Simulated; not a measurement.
# Au4P6Ge2, a composed functional: a self-consistent calculation at fixed positions

Program: an electronic-structure code (development build), plane waves with its own PAW datasets. The cell is a known structure type with other elements put in, at an estimated volume. It was generated, and needn't be a real material.

## Input

Lengths are in Å, energies in eV and positions fractional. Keys for the starting density, mixing and convergence are left out.

```yaml
crystal:
  lattice:
    - [5.708201, 3.42705, 0.0]
    - [5.708201, -3.42705, 0.0]
    - [0.0, 0.0, -6.142452]
  atoms:
    - { symbol: Au, position: [0.998, 0.306, 0.027] }
    - { symbol: Au, position: [0.002, 0.694, 0.527] }
    - { symbol: Au, position: [0.694, 0.002, 0.027] }
    - { symbol: Au, position: [0.306, 0.998, 0.527] }
    - { symbol: P, position: [0.319, 0.681, 0.689] }
    - { symbol: P, position: [0.681, 0.319, 0.189] }
    - { symbol: P, position: [0.948, 0.336, 0.596] }
    - { symbol: P, position: [0.052, 0.664, 0.096] }
    - { symbol: P, position: [0.664, 0.052, 0.596] }
    - { symbol: P, position: [0.336, 0.948, 0.096] }
    - { symbol: Ge, position: [0.405, 0.595, 0.048] }
    - { symbol: Ge, position: [0.595, 0.405, 0.548] }
kpoints:
  mp_grid: { grid: [3, 3, 3], shift: [0.5, 0.5, 0.5] }
magnetization:
  spin_polarized: false
scf:
  occupations: { method: fermi_dirac, width: 0.0202 }
  lower_state_search: "off"
hamiltonian:
  pseudopotentials: { kind: paw }
  xc: { exchange: slater, correlation: lda }
basis:
  ecutwfc: 420
```

## Result

- Free energy: -64242.1780 eV per cell, -5353.5148 eV per atom (its zero depends on the PAW datasets)
- Energy extrapolated to zero smearing: -64242.1674 eV per cell
- Valence electrons: 134
- k-points at the start of the run: 8
- Spin: not polarised

Electrons near each atom are the smooth valence density's integral over a sphere (radii in Å: Au 1.40, P 1.39, Ge 1.40). The spheres may overlap, only waves up to 11 Å⁻¹ are summed, and the values aren't ionic charges.

| Atom | Electrons |
|---|---|
| Au 1 | 17.94 |
| Au 2 | 17.94 |
| Au 3 | 17.94 |
| Au 4 | 17.94 |
| P 5 | 5.20 |
| P 6 | 5.20 |
| P 7 | 4.55 |
| P 8 | 4.55 |
| P 9 | 4.55 |
| P 10 | 4.55 |
| Ge 11 | 13.76 |
| Ge 12 | 13.76 |

Long-wave Fourier components of the smooth valence density, as its integral over the cell times exp(-iG·r), in electrons:

| h k l | d, Å | Re | Im |
|---|---|---|---|
| 0 1 0 | 5.876 | 1.28 | 0.00 |
| 1 0 0 | 5.876 | 1.28 | 0.00 |
| 1 1 0 | 5.708 | 7.06 | 0.00 |
| 0 1 1 | 4.246 | -1.97 | -11.7 |
| 0 1 -1 | 4.246 | 1.97 | -11.7 |
| 1 0 1 | 4.246 | 1.97 | 11.7 |
| 1 0 -1 | 4.246 | -1.97 | 11.7 |
| 1 -1 0 | 3.427 | -20.6 | 0.00 |
| 1 2 0 | 3.327 | -48.9 | 0.00 |
| 2 1 0 | 3.327 | -48.9 | 0.00 |
| 0 0 2 | 3.071 | 60.9 | -36.3 |
| 1 -1 1 | 2.993 | 7.70 | 55.4 |
| 1 -1 -1 | 2.993 | -7.70 | 55.4 |
| 0 2 0 | 2.938 | 11.4 | 0.00 |

This state isn't known to be the ground state.
